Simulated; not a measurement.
# MgCNi3, PBE +U: a self-consistent calculation at fixed positions

Program: an electronic-structure code (development build), plane waves with its own PAW datasets. The cell is a slab in vacuum. It was generated, and needn't be a real material.

## Input

Lengths are in Å, energies in eV and positions fractional. Keys for the starting density, mixing and convergence are left out.

```yaml
crystal:
  lattice:
    - [3.867467, 0.0, 0.0]
    - [-0.215674, 5.127204, 0.0]
    - [0.0, 0.0, 18.37431495]
  atoms:
    - { symbol: Mg, position: [0.006482, 0.120297, 0.46260228] }
    - { symbol: C, position: [0.491969, 0.621022, 0.46324561] }
    - { symbol: Ni, position: [0.509094, 0.860956, 0.53739772], spin: 2.0 }
    - { symbol: Ni, position: [0.009298, 0.616315, 0.46537402], spin: 2.0 }
    - { symbol: Ni, position: [0.51416, 0.355962, 0.53730753], spin: 2.0 }
kpoints:
  mp_grid: { grid: [5, 4, 1], shift: [0.5, 0.5, 0.0] }
magnetization:
  spin_polarized: true
scf:
  occupations: { method: fermi_dirac }
  lower_state_search: "off"
hamiltonian:
  pseudopotentials: { kind: paw }
  xc: pbe
  hubbard:
    projectors: all-electron-ortho-atomic
    sites:
      - { l: d, u_eff: 3.34, site: 2 }
      - { l: d, u_eff: 3.34, site: 3 }
      - { l: d, u_eff: 3.34, site: 4 }
efield:
  axis: 3
  dipole_correction: true
  amplitude: -0.132
basis:
  ecutwfc: 420
```

## Result

- Free energy: -19685.3295 eV per cell, -3937.0659 eV per atom (its zero depends on the PAW datasets)
- Energy extrapolated to zero smearing: -19685.2783 eV per cell
- Valence electrons: 68
- k-points at the start of the run: 10
- Spin: collinear
- Total spin moment of the cell: about 1.0 μB

Electrons near each atom are the smooth valence density's integral over a sphere (radii in Å: Mg 1.40, C 1.06, Ni 1.38). The spheres may overlap, only waves up to 11 Å⁻¹ are summed, and the values aren't ionic charges. The spin moments are the program's own, from other spheres that don't overlap.

| Atom | Electrons | Spin moment, μB |
|---|---|---|
| Mg 1 | 8.92 | 0.00 |
| C 2 | 3.77 | 0.01 |
| Ni 3 | 17.75 | 0.01 |
| Ni 4 | 18.01 | 0.03 |
| Ni 5 | 17.53 | 0.80 |

Long-wave Fourier components of the smooth valence density, as its integral over the cell times exp(-iG·r), in electrons:

| h k l | d, Å | Re | Im |
|---|---|---|---|
| 0 0 1 | 18.374 | -65.6 | 1.28 |
| 0 0 2 | 9.187 | 58.6 | -2.46 |
| 0 0 3 | 6.125 | -48.3 | 3.46 |
| 0 1 0 | 5.127 | -7.97 | 7.11 |
| 0 1 1 | 4.939 | 9.29 | -4.98 |
| 0 1 -1 | 4.939 | 6.10 | -8.76 |
| 0 0 4 | 4.594 | 35.9 | -4.17 |
| 0 1 2 | 4.477 | -9.93 | 2.61 |
| 0 1 -2 | 4.477 | -3.90 | 9.74 |
| 0 1 3 | 3.932 | 9.88 | -0.29 |
| 0 1 -3 | 3.932 | 1.65 | -10.0 |
| 1 0 0 | 3.864 | -9.99 | 0.85 |
| 1 0 1 | 3.781 | 8.77 | -12.0 |
| 1 0 -1 | 3.781 | 10.4 | 10.4 |

This state isn't known to be the ground state.
